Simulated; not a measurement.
# Te6Rb2Hf2Ge2, r2SCAN with spin-orbit coupling: a self-consistent calculation at fixed positions

Program: an electronic-structure code (development build), plane waves with its own PAW datasets. The cell is a known structure type with other elements put in, then strained and with its atoms displaced. It was generated, and needn't be a real material.

## Input

Lengths are in Å, energies in eV and positions fractional. Keys for the starting density, mixing and convergence are left out.

```yaml
crystal:
  lattice:
    - [8.798396, -0.134354, 0.04449]
    - [-0.062968, 4.009145, -0.112853]
    - [-3.842511, -0.211281, 9.703505]
  atoms:
    - { symbol: Te, position: [0.097636, 0.743446, 0.861659] }
    - { symbol: Te, position: [0.903873, 0.251757, 0.141204] }
    - { symbol: Rb, position: [0.736276, 0.253323, 0.710405] }
    - { symbol: Rb, position: [0.257824, 0.745705, 0.286906] }
    - { symbol: Te, position: [0.455353, 0.247501, 0.125929] }
    - { symbol: Te, position: [0.543337, 0.752035, 0.871103] }
    - { symbol: Hf, position: [0.687184, 0.745785, 0.160036] }
    - { symbol: Hf, position: [0.306741, 0.254378, 0.836726] }
    - { symbol: Te, position: [0.732638, 0.754586, 0.432797] }
    - { symbol: Te, position: [0.261107, 0.248068, 0.566045] }
    - { symbol: Ge, position: [0.080558, 0.741682, 0.604316] }
    - { symbol: Ge, position: [0.92142, 0.236149, 0.391957] }
kpoints:
  mp_grid: { grid: [3, 5, 2], shift: [0.0, 0.0, 0.0] }
magnetization:
  noncollinear: true
  spin_orbit: true
scf:
  occupations: { method: fermi_dirac, width: 0.0248 }
hamiltonian:
  pseudopotentials: { kind: paw_fr }
  xc: r2scan
basis:
  ecutwfc: 500
```

## Result

- Free energy: -88468.9929 eV per cell, -7372.4161 eV per atom (its zero depends on the PAW datasets)
- Energy extrapolated to zero smearing: -88468.9864 eV per cell
- Valence electrons: 194
- k-points at the start of the run: 16
- Spin: spinor wavefunctions, with every site's spin moment under 0.01 μB

Electrons near each atom are the smooth valence density's integral over a sphere (radii in Å: Te 1.40, Rb 1.40, Hf 1.40, Ge 1.40). The spheres may overlap, only waves up to 11 Å⁻¹ are summed, and the values aren't ionic charges.

| Atom | Electrons |
|---|---|
| Te 1 | 14.32 |
| Te 2 | 14.32 |
| Rb 3 | 7.50 |
| Rb 4 | 7.49 |
| Te 5 | 14.38 |
| Te 6 | 14.37 |
| Hf 7 | 24.08 |
| Hf 8 | 24.09 |
| Te 9 | 14.28 |
| Te 10 | 14.30 |
| Ge 11 | 12.98 |
| Ge 12 | 12.98 |

Long-wave Fourier components of the smooth valence density, as its integral over the cell times exp(-iG·r), in electrons:

| h k l | d, Å | Re | Im |
|---|---|---|---|
| 0 0 1 | 9.711 | 14.0 | -0.09 |
| 1 0 0 | 8.189 | -2.75 | -0.78 |
| 1 0 -1 | 7.823 | -78.9 | 0.11 |
| 1 0 1 | 5.369 | 19.8 | 0.00 |
| 1 0 -2 | 5.065 | -11.6 | -0.57 |
| 0 0 2 | 4.856 | -13.6 | -0.23 |
| 2 0 -1 | 4.389 | 4.48 | 1.64 |
| 2 0 0 | 4.095 | -23.8 | -2.54 |
| 0 1 0 | 4.003 | -0.81 | 0.06 |
| 2 0 -2 | 3.911 | 15.1 | -0.52 |
| 0 1 -1 | 3.776 | -7.61 | 1.57 |
| 1 -1 0 | 3.668 | 31.0 | 2.18 |
| 1 0 2 | 3.635 | 24.7 | 0.84 |
| 0 1 1 | 3.630 | 4.78 | -0.98 |

This state isn't known to be the ground state.
